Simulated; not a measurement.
# NiS, PBE +U with spin-orbit coupling: a self-consistent calculation at fixed positions

Program: an electronic-structure code (development build), plane waves with its own PAW datasets. The cell is a known structure type with other elements put in, then strained and with its atoms displaced. It was generated, and needn't be a real material.

## Input

Lengths are in Å, energies in eV and positions fractional. Keys for the starting density, mixing and convergence are left out.

```yaml
crystal:
  lattice:
    - [-0.001453, 2.616475, 2.616085]
    - [2.545693, 0.023587, 2.591046]
    - [2.560089, 2.605832, 0.00919]
  atoms:
    - { symbol: Ni, position: [0.006481, 0.090922, 0.934549], spin: 2, spin_axis: [0.70082, 0.71334, 0.00252] }
    - { symbol: S, position: [0.510481, 0.453937, 0.507045] }
kpoints:
  mp_grid: { grid: [6, 6, 6], shift: [0.0, 0.0, 0.5] }
magnetization:
  noncollinear: true
  spin_orbit: true
scf:
  occupations: { method: fermi_dirac }
hamiltonian:
  pseudopotentials: { kind: paw_fr }
  xc: pbe
  hubbard:
    projectors: all-electron-ortho-atomic
    sites: [{ species: Ni, l: d, u: 6.75, j: 0.74 }]
basis:
  ecutwfc: 420
```

## Result

- Free energy: -6740.6189 eV per cell, -3370.3095 eV per atom (its zero depends on the PAW datasets)
- Energy extrapolated to zero smearing: -6740.6187 eV per cell
- Valence electrons: 24
- k-points at the start of the run: 216
- Spin: spinor wavefunctions
- Total spin moment of the cell: about (1.2, 1.5, 0.0) μB

Electrons near each atom are the smooth valence density's integral over a sphere (radii in Å: Ni 1.38, S 1.32). The spheres may overlap, only waves up to 11 Å⁻¹ are summed, and the values aren't ionic charges. The spin moments are the program's own, under a smooth weight round each atom that overlaps its neighbours', so an atom can show some of a neighbour's spin and they needn't add up to the total.

| Atom | Electrons | Spin moment (x, y, z), μB |
|---|---|---|
| Ni 1 | 17.10 | 1.02, 1.27, 0.02 |
| S 2 | 5.41 | 0.13, 0.16, 0.00 |

Eigenvalues of the Hubbard occupation matrices (spin and orbital together):

- Ni 1 3d: 0.16 0.17 0.99 0.99 1.00 1.00 1.00 1.00 1.00 1.00

Long-wave Fourier components of the smooth valence density, as the integral over the cell of the density times exp(-iG·r), in electrons:

| h k l | d, Å | Re | Im |
|---|---|---|---|
| 1 0 0 | 2.997 | 10.7 | -0.37 |
| 1 1 1 | 2.995 | 10.5 | -3.19 |
| 0 0 1 | 2.982 | 9.62 | 5.51 |
| 0 1 0 | 2.959 | 8.71 | -8.03 |
| 1 0 1 | 2.599 | 13.5 | 4.33 |
| 1 1 0 | 2.599 | 12.1 | -6.77 |
| 0 1 1 | 2.554 | 14.0 | -1.54 |
| 2 1 1 | 1.850 | 10.0 | -2.29 |
| 1 0 -1 | 1.827 | 9.17 | -4.24 |
| 1 1 2 | 1.826 | 9.93 | 2.08 |
| 0 1 -1 | 1.826 | 5.77 | -7.91 |
| 1 -1 0 | 1.817 | 8.71 | 4.73 |
| 1 2 1 | 1.816 | 7.26 | -6.52 |
| 2 1 0 | 1.572 | 6.57 | -4.96 |

This state isn't known to be the ground state.
